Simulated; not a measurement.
# Cd4P6Br2, a composed functional: a self-consistent calculation at fixed positions

Program: an electronic-structure code (development build), plane waves with its own PAW datasets. The cell is a crystal's, with a point defect. It was generated, and needn't be a real material.

## Input

Lengths are in Å, energies in eV and positions fractional. Keys for the starting density, mixing and convergence are left out.

```yaml
crystal:
  lattice:
    - [4.014712, 4.596509, -0.07186]
    - [4.066221, -4.642288, -0.085669]
    - [1.492327, -0.018899, -7.686717]
  atoms:
    - { symbol: Cd, position: [0.159402, 0.863726, 0.008205] }
    - { symbol: Cd, position: [0.858835, 0.156442, 0.481775] }
    - { symbol: Cd, position: [0.652443, 0.356371, 0.91665] }
    - { symbol: Cd, position: [0.349668, 0.657948, 0.422796] }
    - { symbol: P, position: [0.166672, 0.078866, 0.687598] }
    - { symbol: P, position: [0.087517, 0.160729, 0.16646] }
    - { symbol: P, position: [0.042713, 0.446684, 0.001679] }
    - { symbol: P, position: [0.470961, 0.034641, 0.497853] }
    - { symbol: P, position: [0.416634, 0.33907, 0.203671] }
    - { symbol: Br, position: [0.326023, 0.422164, 0.714115] }
    - { symbol: Br, position: [0.641644, 0.879692, 0.938051] }
    - { symbol: P, position: [0.879221, 0.632439, 0.43799] }
kpoints:
  mp_grid: { grid: [3, 3, 3], shift: [0.5, 0.5, 0.0] }
magnetization:
  spin_polarized: false
scf:
  occupations: { method: fermi_dirac, width: 0.0107 }
  lower_state_search: "off"
hamiltonian:
  pseudopotentials: { kind: paw }
  xc: { exchange: { pbe: 0.41, b88: 0.59 }, correlation: pbe }
basis:
  ecutwfc: 420
```

## Result

- Free energy: -43184.6177 eV per cell, -3598.7181 eV per atom (its zero depends on the PAW datasets)
- Energy extrapolated to zero smearing: -43184.6167 eV per cell
- Valence electrons: 124
- k-points at the start of the run: 14
- Spin: not polarised

Electrons near each atom are the smooth valence density's integral over a sphere (radii in Å: Cd 1.40, P 1.39, Br 1.40). The spheres may overlap, only waves up to 11 Å⁻¹ are summed, and the values aren't ionic charges.

| Atom | Electrons |
|---|---|
| Cd 1 | 18.77 |
| Cd 2 | 18.78 |
| Cd 3 | 18.73 |
| Cd 4 | 18.75 |
| P 5 | 4.53 |
| P 6 | 4.84 |
| P 7 | 4.58 |
| P 8 | 4.49 |
| P 9 | 4.39 |
| Br 10 | 6.25 |
| Br 11 | 6.04 |
| P 12 | 4.02 |

Long-wave Fourier components of the smooth valence density, as its integral over the cell times exp(-iG·r), in electrons:

| h k l | d, Å | Re | Im |
|---|---|---|---|
| 0 0 1 | 7.656 | 1.73 | 0.06 |
| 0 1 0 | 6.037 | 0.86 | -6.63 |
| 1 0 0 | 5.974 | -1.24 | -7.72 |
| 0 1 1 | 5.164 | 10.6 | 0.47 |
| 1 0 1 | 5.115 | -8.80 | -5.78 |
| 1 -1 0 | 4.619 | -13.2 | 2.58 |
| 0 1 -1 | 4.406 | -9.88 | 3.60 |
| 1 0 -1 | 4.388 | 9.64 | 2.83 |
| 1 -1 -1 | 3.960 | -9.32 | -48.5 |
| 1 1 0 | 3.951 | 49.8 | -3.33 |
| 1 -1 1 | 3.950 | 13.5 | -44.0 |
| 1 1 1 | 3.856 | -3.05 | -3.85 |
| 0 0 2 | 3.828 | 48.0 | 25.4 |
| 0 1 2 | 3.499 | 7.53 | -6.35 |

This state isn't known to be the ground state.
